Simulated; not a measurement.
# O, PBE: a self-consistent calculation at fixed positions

Program: an electronic-structure code (development build), plane waves with its own PAW datasets. The system is an isolated atom, molecule or cluster in a periodic box.

## Input

Lengths are in Å, energies in eV and positions fractional. Keys for the starting density, mixing and convergence are left out.

```yaml
crystal:
  lattice:
    - [8.334043, 0.0, 0.0]
    - [0.0, 9.068156, 0.0]
    - [0.0, 0.0, 9.039849]
  atoms:
    - { symbol: O, position: [0.299196, 0.382385, 0.999925] }
kpoints:
  mp_grid: { grid: [1, 1, 1], shift: [0.0, 0.0, 0.0] }
magnetization:
  spin_polarized: false
scf:
  occupations: { method: fermi_dirac }
  lower_state_search: "off"
hamiltonian:
  pseudopotentials: { kind: paw }
  xc: pbe
basis:
  ecutwfc: 420
```

## Result

- Free energy: -560.3393 eV per cell, -560.3393 eV per atom (its zero depends on the PAW datasets)
- Energy extrapolated to zero smearing: -560.1484 eV per cell
- Valence electrons: 6
- k-points at the start of the run: 1
- Spin: not polarised

Electrons near each atom are the smooth valence density's integral over a sphere (radii in Å: O 0.95). The spheres may overlap, only waves up to 11 Å⁻¹ are summed, and the values aren't ionic charges.

| Atom | Electrons |
|---|---|
| O 1 | 5.00 |

Long-wave Fourier components of the smooth valence density, as its integral over the cell times exp(-iG·r), in electrons:

| h k l | d, Å | Re | Im |
|---|---|---|---|
| 0 1 0 | 9.068 | -4.25 | -3.87 |
| 0 0 1 | 9.040 | 5.74 | 0.00 |
| 1 0 0 | 8.334 | -1.73 | -5.43 |
| 0 1 1 | 6.402 | -4.07 | -3.71 |
| 0 1 -1 | 6.402 | -4.07 | -3.71 |
| 1 1 0 | 6.136 | -2.28 | 4.97 |
| 1 -1 0 | 6.136 | 4.74 | 2.73 |
| 1 0 1 | 6.127 | -1.66 | -5.21 |
| 1 0 -1 | 6.127 | -1.66 | -5.20 |
| 1 1 1 | 5.077 | -2.19 | 4.77 |
| 1 1 -1 | 5.077 | -2.18 | 4.77 |
| 1 -1 1 | 5.077 | 4.54 | 2.62 |
| 1 -1 -1 | 5.077 | 4.55 | 2.62 |
| 0 2 0 | 4.534 | 0.47 | 5.05 |

This state isn't known to be the ground state.
